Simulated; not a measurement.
# NbCrF6, r2SCAN +U: a self-consistent calculation at fixed positions

Program: an electronic-structure code (development build), plane waves with its own PAW datasets. The cell matches entry 4030623 of the Crystallography Open Database, at 0.981 times its volume per atom.

## Input

Lengths are in Å, energies in eV and positions fractional. Keys for the starting density, mixing and convergence are left out.

```yaml
crystal:
  lattice:
    - [-2.75278684, 2.75278684, 4.20008432]
    - [2.75278684, -2.75278684, 4.20008432]
    - [2.75278684, 2.75278684, -4.20008432]
  atoms:
    - { symbol: Nb, position: [0.0, 0.0, 0.0], spin: 1.0 }
    - { symbol: Cr, position: [0.5, 0.5, 0.0], spin: -3.0 }
    - { symbol: F, position: [0.244, 0.244, 0.488], spin: 0.0 }
    - { symbol: F, position: [0.244, 0.756, 0.0], spin: 0.0 }
    - { symbol: F, position: [0.756, 0.756, 0.512], spin: 0.0 }
    - { symbol: F, position: [0.756, 0.244, 0.0], spin: 0.0 }
    - { symbol: F, position: [0.216, 0.216, 0.0], spin: 0.0 }
    - { symbol: F, position: [0.784, 0.784, 0.0], spin: 0.0 }
kpoints:
  mp_grid: { grid: [4, 4, 5], shift: [0.5, 0.5, 0.0] }
magnetization:
  spin_polarized: true
scf:
  occupations: { method: fermi_dirac, width: 0.0179 }
hamiltonian:
  pseudopotentials: { kind: paw }
  xc: r2scan
  hubbard:
    projectors: all-electron-ortho-atomic
    sites: [{ species: Cr, l: d, u: 6.72, j: 0.64 }]
basis:
  ecutwfc: 500
```

## Result

- Free energy: -12809.3983 eV per cell, -1601.1748 eV per atom (its zero depends on the PAW datasets)
- Energy extrapolated to zero smearing: -12809.3983 eV per cell
- Valence electrons: 69
- k-points at the start of the run: 26
- Spin: collinear
- Total spin moment of the cell: about -3.0 μB

Electrons near each atom are the smooth valence density's integral over a sphere (radii in Å: Nb 1.40, Cr 1.40, F 0.96). The spheres may overlap, only waves up to 11 Å⁻¹ are summed, and the values aren't ionic charges. The spin moments are the program's own, from other spheres that don't overlap.

| Atom | Electrons | Spin moment, μB |
|---|---|---|
| Nb 1 | 12.92 | 0.40 |
| Cr 2 | 13.22 | -3.15 |
| F 3 | 6.85 | 0.03 |
| F 4 | 6.85 | 0.03 |
| F 5 | 6.85 | 0.03 |
| F 6 | 6.85 | 0.03 |
| F 7 | 6.84 | -0.02 |
| F 8 | 6.84 | -0.02 |

Eigenvalues of the Hubbard occupation matrices (spin up; spin down):

- Cr 2 3d: 0.02 0.02 0.05 0.05 0.11; 0.13 0.97 0.98 0.99 0.99

Long-wave Fourier components of the smooth valence density, as its integral over the cell times exp(-iG·r), in electrons:

| h k l | d, Å | Re | Im |
|---|---|---|---|
| 0 1 0 | 4.605 | 1.62 | 0.00 |
| 0 1 -1 | 4.605 | 1.62 | 0.00 |
| 1 0 0 | 4.605 | 1.62 | 0.00 |
| 1 0 -1 | 4.605 | 1.62 | 0.00 |
| 1 1 -1 | 4.200 | 33.4 | 0.00 |
| 0 0 1 | 3.893 | 31.1 | 0.00 |
| 1 -1 0 | 3.893 | 31.1 | 0.00 |
| 0 2 -1 | 2.855 | 5.63 | 0.00 |
| 1 1 0 | 2.855 | 5.63 | 0.00 |
| 1 1 -2 | 2.855 | 5.63 | 0.00 |
| 2 0 -1 | 2.855 | 5.63 | 0.00 |
| 1 -1 1 | 2.753 | 4.44 | 0.00 |
| 1 -1 -1 | 2.753 | 4.44 | 0.00 |
| 1 2 -2 | 2.496 | -7.84 | 0.00 |

This state isn't known to be the ground state.
